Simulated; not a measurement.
# V2Cr4O8, a composed functional: a self-consistent calculation at fixed positions

Program: an electronic-structure code (development build), plane waves with its own PAW datasets. The cell is a known structure type with other elements put in, at an estimated volume. It was generated, and needn't be a real material.

## Input

Lengths are in Å, energies in eV and positions fractional. Keys for the starting density, mixing and convergence are left out.

```yaml
crystal:
  lattice:
    - [0.0, 3.91818729, 3.91818729]
    - [3.91818729, 0.0, 3.91818729]
    - [3.91818729, 3.91818729, 0.0]
  atoms:
    - { symbol: V, position: [0.125, 0.125, 0.125] }
    - { symbol: V, position: [0.875, 0.875, 0.875] }
    - { symbol: Cr, position: [0.5, 0.5, 0.5] }
    - { symbol: Cr, position: [0.0, 0.5, 0.5] }
    - { symbol: Cr, position: [0.5, 0.5, 0.0] }
    - { symbol: Cr, position: [0.5, 0.0, 0.5] }
    - { symbol: O, position: [0.26409, 0.26409, 0.26409] }
    - { symbol: O, position: [0.29227, 0.73591, 0.73591] }
    - { symbol: O, position: [0.26409, 0.26409, 0.70773] }
    - { symbol: O, position: [0.73591, 0.29227, 0.73591] }
    - { symbol: O, position: [0.70773, 0.26409, 0.26409] }
    - { symbol: O, position: [0.73591, 0.73591, 0.73591] }
    - { symbol: O, position: [0.26409, 0.70773, 0.26409] }
    - { symbol: O, position: [0.73591, 0.73591, 0.29227] }
kpoints:
  mp_grid: { grid: [4, 4, 4], shift: [0.0, 0.0, 0.0] }
magnetization:
  spin_polarized: false
scf:
  occupations: { method: fermi_dirac }
  lower_state_search: "off"
hamiltonian:
  pseudopotentials: { kind: paw }
  xc: { exchange: { pbe: 0.13, rpw86: 0.87 }, correlation: pbe }
basis:
  ecutwfc: 420
```

## Result

- Free energy: -24031.4387 eV per cell, -1716.5313 eV per atom (its zero depends on the PAW datasets)
- Energy extrapolated to zero smearing: -24031.1361 eV per cell
- Valence electrons: 130
- k-points at the start of the run: 8
- Spin: not polarised

Electrons near each atom are the smooth valence density's integral over a sphere (radii in Å: V 1.40, Cr 1.40, O 0.95). The spheres may overlap, only waves up to 11 Å⁻¹ are summed, and the values aren't ionic charges.

| Atom | Electrons |
|---|---|
| V 1 | 13.22 |
| V 2 | 13.22 |
| Cr 3 | 15.68 |
| Cr 4 | 15.68 |
| Cr 5 | 15.68 |
| Cr 6 | 15.68 |
| O 7 | 5.97 |
| O 8 | 5.97 |
| O 9 | 5.97 |
| O 10 | 5.97 |
| O 11 | 5.97 |
| O 12 | 5.97 |
| O 13 | 5.97 |
| O 14 | 5.97 |

Long-wave Fourier components of the smooth valence density, as its integral over the cell times exp(-iG·r), in electrons:

| h k l | d, Å | Re | Im |
|---|---|---|---|
| 0 0 1 | 4.524 | -13.9 | 0.00 |
| 0 1 0 | 4.524 | -13.9 | 0.00 |
| 1 0 0 | 4.524 | -13.9 | 0.00 |
| 1 1 1 | 4.524 | 13.9 | 0.00 |
| 0 1 -1 | 2.771 | 16.8 | 0.00 |
| 1 0 -1 | 2.771 | 16.8 | 0.00 |
| 1 1 2 | 2.771 | -16.8 | 0.00 |
| 1 2 1 | 2.771 | -16.8 | 0.00 |
| 1 -1 0 | 2.771 | 16.8 | 0.00 |
| 2 1 1 | 2.771 | -16.8 | 0.00 |
| 0 1 2 | 2.363 | -24.2 | 0.00 |
| 0 2 1 | 2.363 | -24.2 | 0.00 |
| 1 0 2 | 2.363 | -24.2 | 0.00 |
| 1 1 -1 | 2.363 | 24.2 | 0.00 |

This state isn't known to be the ground state.
